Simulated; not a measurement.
# N2C3O2H10, BLYP: a self-consistent calculation at fixed positions

Program: an electronic-structure code (development build), plane waves with its own PAW datasets. The system is an isolated atom, molecule or cluster in a periodic box.

## Input

Lengths are in Å, energies in eV and positions fractional. Keys for the starting density, mixing and convergence are left out.

```yaml
crystal:
  lattice:
    - [13.728339, 0.0, 0.0]
    - [0.0, 14.843743, 0.0]
    - [0.0, 0.0, 17.346812]
  atoms:
    - { symbol: "N", position: [0.564739439, 0.515274897, 0.600761141] }
    - { symbol: C, position: [0.474720545, 0.554648117, 0.560785522] }
    - { symbol: O, position: [0.49671072, 0.556873042, 0.480954838] }
    - { symbol: C, position: [0.47626452, 0.461485996, 0.452202646] }
    - { symbol: "N", position: [0.490981241, 0.467812032, 0.369112136] }
    - { symbol: O, position: [0.487134984, 0.380202944, 0.346950594] }
    - { symbol: C, position: [0.526492637, 0.429334744, 0.637473645] }
    - { symbol: H, position: [0.574083584, 0.558865486, 0.646783348] }
    - { symbol: H, position: [0.411365561, 0.516356505, 0.573398197] }
    - { symbol: H, position: [0.463844573, 0.625801357, 0.58309435] }
    - { symbol: H, position: [0.530881084, 0.427035534, 0.485754147] }
    - { symbol: H, position: [0.404601637, 0.438566252, 0.470898656] }
    - { symbol: H, position: [0.562520868, 0.48337556, 0.360169472] }
    - { symbol: H, position: [0.42306485, 0.374198643, 0.320203413] }
    - { symbol: H, position: [0.496359171, 0.393715678, 0.592537129] }
    - { symbol: H, position: [0.595398363, 0.393962969, 0.658035586] }
    - { symbol: H, position: [0.473182405, 0.444726782, 0.679796587] }
kpoints:
  mp_grid: { grid: [1, 1, 1], shift: [0.0, 0.0, 0.0] }
magnetization:
  spin_polarized: false
scf:
  occupations: { method: gaussian, width: 0.1015 }
  lower_state_search: "off"
hamiltonian:
  pseudopotentials: { kind: paw }
  xc: blyp
basis:
  ecutwfc: 420
```

## Result

- Free energy: -2820.6404 eV per cell, -165.9200 eV per atom (its zero depends on the PAW datasets)
- Energy extrapolated to zero smearing: -2820.6404 eV per cell
- Valence electrons: 44
- k-points at the start of the run: 1
- Spin: not polarised

Electrons near each atom are the smooth valence density's integral over a sphere (radii in Å: N 1.02, C 1.06, O 0.95, H 0.66). The spheres may overlap, only waves up to 11 Å⁻¹ are summed, and the values aren't ionic charges.

| Atom | Electrons |
|---|---|
| N 1 | 5.32 |
| C 2 | 4.75 |
| O 3 | 5.86 |
| C 4 | 4.67 |
| N 5 | 5.64 |
| O 6 | 6.00 |
| C 7 | 4.66 |
| H 8 | 0.95 |
| H 9 | 0.94 |
| H 10 | 0.84 |
| H 11 | 0.92 |
| H 12 | 0.89 |
| H 13 | 0.97 |
| H 14 | 0.98 |
| H 15 | 0.97 |
| H 16 | 0.83 |
| H 17 | 0.92 |

Long-wave Fourier components of the smooth valence density, as its integral over the cell times exp(-iG·r), in electrons:

| h k l | d, Å | Re | Im |
|---|---|---|---|
| 0 0 1 | 17.347 | -33.8 | -1.04 |
| 0 1 0 | 14.844 | -39.0 | -5.69 |
| 1 0 0 | 13.728 | -41.7 | 0.27 |
| 0 1 1 | 11.278 | 26.5 | 2.61 |
| 0 1 -1 | 11.278 | 34.1 | 2.23 |
| 1 0 1 | 10.765 | 29.3 | 1.57 |
| 1 0 -1 | 10.765 | 34.7 | -1.38 |
| 1 1 0 | 10.079 | 36.8 | 4.98 |
| 1 -1 0 | 10.079 | 37.1 | -5.87 |
| 1 1 1 | 8.715 | -22.6 | -1.96 |
| 1 1 -1 | 8.715 | -34.6 | -2.53 |
| 1 -1 1 | 8.715 | -30.1 | 0.82 |
| 1 -1 -1 | 8.715 | -27.4 | 3.85 |
| 0 0 2 | 8.673 | 11.3 | 0.14 |

This state isn't known to be the ground state.
